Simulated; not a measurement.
# Y3Ag3Mg3, a composed functional: a self-consistent calculation at fixed positions

Program: an electronic-structure code (development build), plane waves with its own PAW datasets. The cell matches entry 1509459 of the Crystallography Open Database, at 1.007 times its volume per atom.

## Input

Lengths are in Å, energies in eV and positions fractional. Keys for the starting density, mixing and convergence are left out.

```yaml
crystal:
  lattice:
    - [7.67957702, 0.0, 0.0]
    - [-3.83978851, 6.65070817, 0.0]
    - [0.0, 0.0, 4.14803416]
  atoms:
    - { symbol: "Y", position: [0.595, 0.0, 0.5] }
    - { symbol: "Y", position: [0.405, 0.405, 0.5] }
    - { symbol: "Y", position: [0.0, 0.595, 0.5] }
    - { symbol: Ag, position: [0.3333, 0.6667, 0.0] }
    - { symbol: Ag, position: [0.6667, 0.3333, 0.0] }
    - { symbol: Ag, position: [0.0, 0.0, 0.5] }
    - { symbol: Mg, position: [0.25, 0.0, 0.0] }
    - { symbol: Mg, position: [0.75, 0.75, 0.0] }
    - { symbol: Mg, position: [0.0, 0.25, 0.0] }
kpoints:
  mp_grid: { grid: [3, 3, 4], shift: [0.0, 0.0, 0.0] }
magnetization:
  spin_polarized: false
scf:
  occupations: { method: methfessel_paxton, width: 0.1453 }
  lower_state_search: "off"
hamiltonian:
  pseudopotentials: { kind: paw }
  xc: { exchange: { rpw86: 0.51, slater: 0.49 }, correlation: lda }
basis:
  ecutwfc: 420
```

## Result

- Free energy: -40024.5958 eV per cell, -4447.1773 eV per atom (its zero depends on the PAW datasets)
- Energy extrapolated to zero smearing: -40024.6025 eV per cell
- Valence electrons: 120
- k-points at the start of the run: 12
- Spin: not polarised

Electrons near each atom are the smooth valence density's integral over a sphere (radii in Å: Y 1.40, Ag 1.40, Mg 1.40). The spheres may overlap, only waves up to 11 Å⁻¹ are summed, and the values aren't ionic charges.

| Atom | Electrons |
|---|---|
| Y 1 | 8.79 |
| Y 2 | 8.79 |
| Y 3 | 8.79 |
| Ag 4 | 18.18 |
| Ag 5 | 18.18 |
| Ag 6 | 18.21 |
| Mg 7 | 9.01 |
| Mg 8 | 9.01 |
| Mg 9 | 9.01 |

Long-wave Fourier components of the smooth valence density, as its integral over the cell times exp(-iG·r), in electrons:

| h k l | d, Å | Re | Im |
|---|---|---|---|
| 1 -1 0 | 6.651 | 3.13 | 0.00 |
| 1 0 0 | 6.651 | 3.15 | 0.00 |
| 0 1 0 | 6.651 | 3.15 | 0.00 |
| 0 0 1 | 4.148 | 18.3 | 0.00 |
| 2 -1 0 | 3.840 | 27.6 | 2.15 |
| 1 -2 0 | 3.840 | 27.6 | -2.15 |
| 1 1 0 | 3.840 | 27.6 | -2.15 |
| 1 -1 1 | 3.520 | -16.5 | 0.00 |
| 1 -1 -1 | 3.520 | -16.5 | 0.00 |
| 0 1 1 | 3.520 | -16.4 | 0.00 |
| 0 1 -1 | 3.520 | -16.4 | 0.00 |
| 1 0 1 | 3.520 | -16.4 | 0.00 |
| 1 0 -1 | 3.520 | -16.4 | 0.00 |
| 2 -2 0 | 3.325 | 2.64 | 0.00 |

This state isn't known to be the ground state.
